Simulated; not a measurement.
# Pt, PBE: a self-consistent calculation at fixed positions

Program: an electronic-structure code (development build), plane waves with its own PAW datasets. The cell is a known structure type with other elements put in, then strained and with its atoms displaced. It was generated, and needn't be a real material.

## Input

Lengths are in Å, energies in eV and positions fractional. Keys for the starting density, mixing and convergence are left out.

```yaml
crystal:
  lattice:
    - [-1.7255, 1.576255, 1.308662]
    - [1.655118, -1.624734, 1.28206]
    - [1.718894, 1.618129, -1.367542]
  atoms:
    - { symbol: Pt, position: [0.078639, 0.028711, 0.079047] }
kpoints:
  mp_grid: { grid: [9, 9, 8], shift: [0.0, 0.5, 0.5] }
magnetization:
  spin_polarized: false
scf:
  occupations: { method: fermi_dirac, width: 0.061 }
  lower_state_search: "off"
hamiltonian:
  pseudopotentials: { kind: paw }
  xc: pbe
basis:
  ecutwfc: 420
```

## Result

- Free energy: -12522.7372 eV per cell, -12522.7372 eV per atom (its zero depends on the PAW datasets)
- Energy extrapolated to zero smearing: -12522.7304 eV per cell
- Valence electrons: 18
- k-points at the start of the run: 324
- Spin: not polarised

Electrons near each atom are the smooth valence density's integral over a sphere (radii in Å: Pt 1.40). The spheres may overlap, only waves up to 11 Å⁻¹ are summed, and the values aren't ionic charges.

| Atom | Electrons |
|---|---|
| Pt 1 | 17.39 |

Long-wave Fourier components of the smooth valence density, as its integral over the cell times exp(-iG·r), in electrons:

| h k l | d, Å | Re | Im |
|---|---|---|---|
| 1 -1 0 | 2.324 | 7.65 | -2.48 |
| 0 0 1 | 2.312 | 7.00 | -3.80 |
| 1 0 -1 | 2.106 | 6.96 | 0.02 |
| 0 1 -1 | 2.048 | 6.32 | 2.07 |
| 0 1 0 | 2.002 | 6.28 | -1.15 |
| 1 0 0 | 1.974 | 5.48 | -2.95 |
| 1 -1 -1 | 1.685 | 4.43 | 0.82 |
| 1 -1 1 | 1.596 | 2.72 | -2.86 |
| 1 0 -2 | 1.326 | 1.96 | 1.07 |
| 2 -1 -1 | 1.310 | 2.04 | -0.66 |
| 1 1 -1 | 1.293 | 2.06 | -0.37 |
| 0 1 -2 | 1.289 | 1.38 | 1.45 |
| 1 -2 0 | 1.278 | 1.92 | -0.26 |
| 1 -2 1 | 1.268 | 1.51 | -1.10 |

This state isn't known to be the ground state.
